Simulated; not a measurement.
# Ca2Pd4, PBE: a self-consistent calculation at fixed positions

Program: an electronic-structure code (development build), plane waves with its own PAW datasets. The cell is a known structure type with other elements put in, then strained and with its atoms displaced. It was generated, and needn't be a real material.

## Input

Lengths are in Å, energies in eV and positions fractional. Keys for the starting density, mixing and convergence are left out.

```yaml
crystal:
  lattice:
    - [-2.243182, 3.456482, 3.928237]
    - [4.489398, 0.000817, 0.001014]
    - [2.244441, 3.456752, -3.927756]
  atoms:
    - { symbol: Ca, position: [0.798278, 0.544004, 0.713872] }
    - { symbol: Ca, position: [0.198593, 0.436224, 0.3073] }
    - { symbol: Pd, position: [0.225648, 0.184112, 0.869091] }
    - { symbol: Pd, position: [0.616363, 0.19034, 0.264734] }
    - { symbol: Pd, position: [0.780935, 0.842367, 0.116817] }
    - { symbol: Pd, position: [0.371366, 0.836393, 0.718093] }
kpoints:
  mp_grid: { grid: [4, 5, 4], shift: [0.0, 0.5, 0.0] }
magnetization:
  spin_polarized: false
scf:
  occupations: { method: fermi_dirac, width: 0.0428 }
  lower_state_search: "off"
hamiltonian:
  pseudopotentials: { kind: paw }
  xc: pbe
basis:
  ecutwfc: 420
```

## Result

- Free energy: -31527.9719 eV per cell, -5254.6620 eV per atom (its zero depends on the PAW datasets)
- Energy extrapolated to zero smearing: -31527.9579 eV per cell
- Valence electrons: 92
- k-points at the start of the run: 42
- Spin: not polarised

Electrons near each atom are the smooth valence density's integral over a sphere (radii in Å: Ca 1.40, Pd 1.40). The spheres may overlap, only waves up to 11 Å⁻¹ are summed, and the values aren't ionic charges.

| Atom | Electrons |
|---|---|
| Ca 1 | 8.46 |
| Ca 2 | 8.47 |
| Pd 3 | 17.35 |
| Pd 4 | 17.31 |
| Pd 5 | 17.31 |
| Pd 6 | 17.33 |

Long-wave Fourier components of the smooth valence density, as its integral over the cell times exp(-iG·r), in electrons:

| h k l | d, Å | Re | Im |
|---|---|---|---|
| 1 0 0 | 5.191 | -12.0 | -0.91 |
| 0 0 1 | 5.190 | 12.9 | 1.03 |
| 1 0 -1 | 3.929 | -20.8 | 2.14 |
| 0 1 0 | 3.899 | 12.6 | -2.93 |
| 1 -1 -1 | 3.897 | 12.4 | 0.94 |
| 0 1 1 | 3.766 | -0.47 | -0.23 |
| 1 -1 0 | 3.764 | 0.64 | -1.53 |
| 1 0 1 | 3.457 | 28.9 | 3.12 |
| 1 1 0 | 2.719 | -16.3 | 1.01 |
| 0 1 -1 | 2.719 | 17.5 | -0.88 |
| 1 -1 -2 | 2.718 | 16.1 | 0.87 |
| 2 -1 -1 | 2.718 | -16.8 | 0.55 |
| 2 0 0 | 2.595 | -26.6 | 0.68 |
| 0 0 2 | 2.595 | -27.3 | -1.01 |

This state isn't known to be the ground state.
